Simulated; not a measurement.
# O8Ni4KSr, PBE +U: a self-consistent calculation at fixed positions

Program: an electronic-structure code (development build), plane waves with its own PAW datasets. The cell is a known structure type with other elements put in, at an estimated volume. It was generated, and needn't be a real material.

## Input

Lengths are in Å, energies in eV and positions fractional. Keys for the starting density, mixing and convergence are left out.

```yaml
crystal:
  lattice:
    - [5.49279899, 0.0, 0.0]
    - [-2.74639899, 4.75690454, 0.0]
    - [0.0, 0.0, 8.16461736]
  atoms:
    - { symbol: O, position: [0.3333, 0.6667, 0.0] }
    - { symbol: O, position: [0.6667, 0.3333, 0.0] }
    - { symbol: O, position: [0.346, 0.0, 0.28] }
    - { symbol: O, position: [0.0, 0.346, 0.28] }
    - { symbol: O, position: [0.654, 0.654, 0.28] }
    - { symbol: O, position: [0.0, 0.654, 0.72] }
    - { symbol: O, position: [0.654, 0.0, 0.72] }
    - { symbol: O, position: [0.346, 0.346, 0.72] }
    - { symbol: Ni, position: [0.3333, 0.6667, 0.225] }
    - { symbol: Ni, position: [0.3333, 0.6667, 0.775] }
    - { symbol: Ni, position: [0.6667, 0.3333, 0.775] }
    - { symbol: Ni, position: [0.6667, 0.3333, 0.225] }
    - { symbol: K, position: [0.0, 0.0, 0.0] }
    - { symbol: Sr, position: [0.0, 0.0, 0.5] }
kpoints:
  mp_grid: { grid: [4, 4, 3], shift: [0.0, 0.0, 0.0] }
magnetization:
  spin_polarized: true
scf:
  occupations: { method: fermi_dirac, width: 0.0172 }
hamiltonian:
  pseudopotentials: { kind: paw }
  xc: pbe
  hubbard:
    projectors: all-electron-ortho-atomic
    sites: [{ species: Ni, l: d, u_eff: 2.67 }]
basis:
  ecutwfc: 420
```

## Result

- Free energy: -32969.8901 eV per cell, -2354.9921 eV per atom (its zero depends on the PAW datasets)
- Energy extrapolated to zero smearing: -32969.8850 eV per cell
- Valence electrons: 139
- k-points at the start of the run: 26 (the crystal's symmetry wasn't imposed)
- Spin: collinear
- Total spin moment of the cell: about -1.0 μB

Electrons near each atom are the smooth valence density's integral over a sphere (radii in Å: O 0.95, Ni 1.38, K 1.40, Sr 1.40). The spheres may overlap, only waves up to 11 Å⁻¹ are summed, and the values aren't ionic charges. The spin moments are the program's own, from other spheres that don't overlap.

| Atom | Electrons | Spin moment, μB |
|---|---|---|
| O 1 | 5.55 | -0.21 |
| O 2 | 5.55 | -0.21 |
| O 3 | 5.63 | -0.04 |
| O 4 | 5.63 | -0.04 |
| O 5 | 5.63 | -0.04 |
| O 6 | 5.63 | -0.04 |
| O 7 | 5.63 | -0.04 |
| O 8 | 5.63 | -0.04 |
| Ni 9 | 18.41 | -1.62 |
| Ni 10 | 18.40 | 1.51 |
| Ni 11 | 18.41 | -1.62 |
| Ni 12 | 18.40 | 1.51 |
| K 13 | 7.87 | 0.00 |
| Sr 14 | 7.97 | 0.00 |

Long-wave Fourier components of the smooth valence density, as its integral over the cell times exp(-iG·r), in electrons:

| h k l | d, Å | Re | Im |
|---|---|---|---|
| 0 0 1 | 8.165 | 15.3 | 0.00 |
| 0 1 0 | 4.757 | -24.3 | 0.00 |
| 1 0 0 | 4.757 | -24.3 | 0.00 |
| 1 -1 0 | 4.757 | -24.4 | 0.00 |
| 0 1 1 | 4.110 | -9.53 | 0.00 |
| 0 1 -1 | 4.110 | -9.53 | 0.00 |
| 1 0 1 | 4.110 | -9.53 | 0.00 |
| 1 0 -1 | 4.110 | -9.53 | 0.00 |
| 1 -1 1 | 4.110 | -9.54 | 0.00 |
| 1 -1 -1 | 4.110 | -9.54 | 0.00 |
| 0 0 2 | 4.082 | -63.1 | 0.00 |
| 0 1 2 | 3.098 | 32.3 | 0.00 |
| 0 1 -2 | 3.098 | 32.3 | 0.00 |
| 1 0 2 | 3.098 | 32.3 | 0.00 |

This state isn't known to be the ground state.
